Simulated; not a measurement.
# N2C3, PBE: a self-consistent calculation at fixed positions

Program: an electronic-structure code (development build), plane waves with its own PAW datasets. The cell is a known structure type with other elements put in, then strained and with its atoms displaced. It was generated, and needn't be a real material.

## Input

Lengths are in Å, energies in eV and positions fractional. Keys for the starting density, mixing and convergence are left out.

```yaml
crystal:
  lattice:
    - [2.149631, 2.121722, 0.011295]
    - [2.15999, -2.13237, 0.006995]
    - [-1.112939, -0.001718, -4.40095]
  atoms:
    - { symbol: "N", position: [0.819533, 0.813632, 0.193685] }
    - { symbol: "N", position: [0.174913, 0.192802, 0.816077] }
    - { symbol: C, position: [0.294817, 0.285442, 0.273832] }
    - { symbol: C, position: [0.678817, 0.71427, 0.757484] }
    - { symbol: C, position: [0.486739, 0.509592, 0.526298] }
kpoints:
  mp_grid: { grid: [6, 6, 4], shift: [0.5, 0.5, 0.5] }
magnetization:
  spin_polarized: false
scf:
  occupations: { method: fermi_dirac }
  lower_state_search: "off"
hamiltonian:
  pseudopotentials: { kind: paw }
  xc: pbe
basis:
  ecutwfc: 420
```

## Result

- Free energy: -1505.2252 eV per cell, -301.0450 eV per atom (its zero depends on the PAW datasets)
- Energy extrapolated to zero smearing: -1505.1878 eV per cell
- Valence electrons: 22
- k-points at the start of the run: 72
- Spin: not polarised

Electrons near each atom are the smooth valence density's integral over a sphere (radii in Å: N 1.02, C 1.06). The spheres may overlap, only waves up to 11 Å⁻¹ are summed, and the values aren't ionic charges.

| Atom | Electrons |
|---|---|
| N 1 | 4.37 |
| N 2 | 4.36 |
| C 3 | 3.97 |
| C 4 | 4.25 |
| C 5 | 5.06 |

Long-wave Fourier components of the smooth valence density, as its integral over the cell times exp(-iG·r), in electrons:

| h k l | d, Å | Re | Im |
|---|---|---|---|
| 0 0 1 | 4.396 | -0.29 | 0.46 |
| 0 1 0 | 2.987 | -0.92 | 0.12 |
| 1 0 0 | 2.971 | -1.07 | -0.23 |
| 0 1 -1 | 2.703 | 1.66 | 0.54 |
| 1 0 -1 | 2.696 | 1.75 | 0.97 |
| 0 1 1 | 2.289 | 3.55 | -0.39 |
| 1 0 1 | 2.280 | 3.70 | -0.22 |
| 0 0 2 | 2.198 | -4.60 | 0.18 |
| 1 -1 0 | 2.127 | 8.32 | 0.59 |
| 1 1 -1 | 2.099 | -6.70 | -0.61 |
| 1 1 0 | 2.087 | -3.48 | -0.18 |
| 0 1 -2 | 1.942 | -4.38 | -0.50 |
| 1 0 -2 | 1.941 | -4.12 | -0.70 |
| 1 -1 -1 | 1.916 | 0.54 | -0.30 |

This state isn't known to be the ground state.
